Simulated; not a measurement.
# S2Th2, a composed functional: a self-consistent calculation at fixed positions

Program: an electronic-structure code (development build), plane waves with its own PAW datasets. The cell is strained, with displaced atoms. It was generated, and needn't be a real material.

## Input

Lengths are in Å, energies in eV and positions fractional. Keys for the starting density, mixing and convergence are left out.

```yaml
crystal:
  lattice:
    - [-2.695277, 5.660895, 2.765315]
    - [2.81771, 0.012188, 2.863372]
    - [2.866538, 2.934398, -0.03664]
  atoms:
    - { symbol: S, position: [0.001695, 0.022259, 0.987539] }
    - { symbol: S, position: [0.503632, 0.513024, 0.989566] }
    - { symbol: Th, position: [0.250394, 0.739726, 0.521292] }
    - { symbol: Th, position: [0.748554, 0.250535, 0.50463] }
kpoints:
  mp_grid: { grid: [3, 5, 5], shift: [0.0, 0.0, 0.0] }
magnetization:
  spin_polarized: false
scf:
  occupations: { method: gaussian, width: 0.2167 }
  lower_state_search: "off"
hamiltonian:
  pseudopotentials: { kind: paw }
  xc: { exchange: r2scan, correlation: pbe }
basis:
  ecutwfc: 500
```

## Result

- Free energy: -28304.9413 eV per cell, -7076.2353 eV per atom (its zero depends on the PAW datasets)
- Energy extrapolated to zero smearing: -28304.9026 eV per cell
- Valence electrons: 36
- k-points at the start of the run: 38
- Spin: not polarised

Electrons near each atom are the smooth valence density's integral over a sphere (radii in Å: S 1.32, Th 1.40). The spheres may overlap, only waves up to 11 Å⁻¹ are summed, and the values aren't ionic charges.

| Atom | Electrons |
|---|---|
| S 1 | 5.66 |
| S 2 | 5.66 |
| Th 3 | 8.61 |
| Th 4 | 8.61 |

Long-wave Fourier components of the smooth valence density, as its integral over the cell times exp(-iG·r), in electrons:

| h k l | d, Å | Re | Im |
|---|---|---|---|
| 1 0 0 | 6.419 | -0.11 | 0.06 |
| 1 0 1 | 3.525 | 0.60 | 0.03 |
| 0 1 0 | 3.463 | -0.37 | -0.21 |
| 0 1 1 | 3.433 | -0.19 | -0.14 |
| 0 0 1 | 3.359 | -3.07 | 1.25 |
| 1 1 1 | 3.304 | -2.95 | 0.09 |
| 1 -1 0 | 3.283 | -2.93 | 0.84 |
| 2 0 0 | 3.210 | -2.73 | -0.26 |
| 2 0 1 | 2.877 | 11.8 | -0.33 |
| 1 1 0 | 2.856 | 11.6 | -0.38 |
| 1 -1 -1 | 2.810 | 11.2 | 0.46 |
| 1 0 -1 | 2.623 | -0.26 | -0.02 |
| 2 1 1 | 2.609 | 0.17 | -0.05 |
| 2 -1 0 | 2.576 | 0.23 | 0.16 |

This state isn't known to be the ground state.
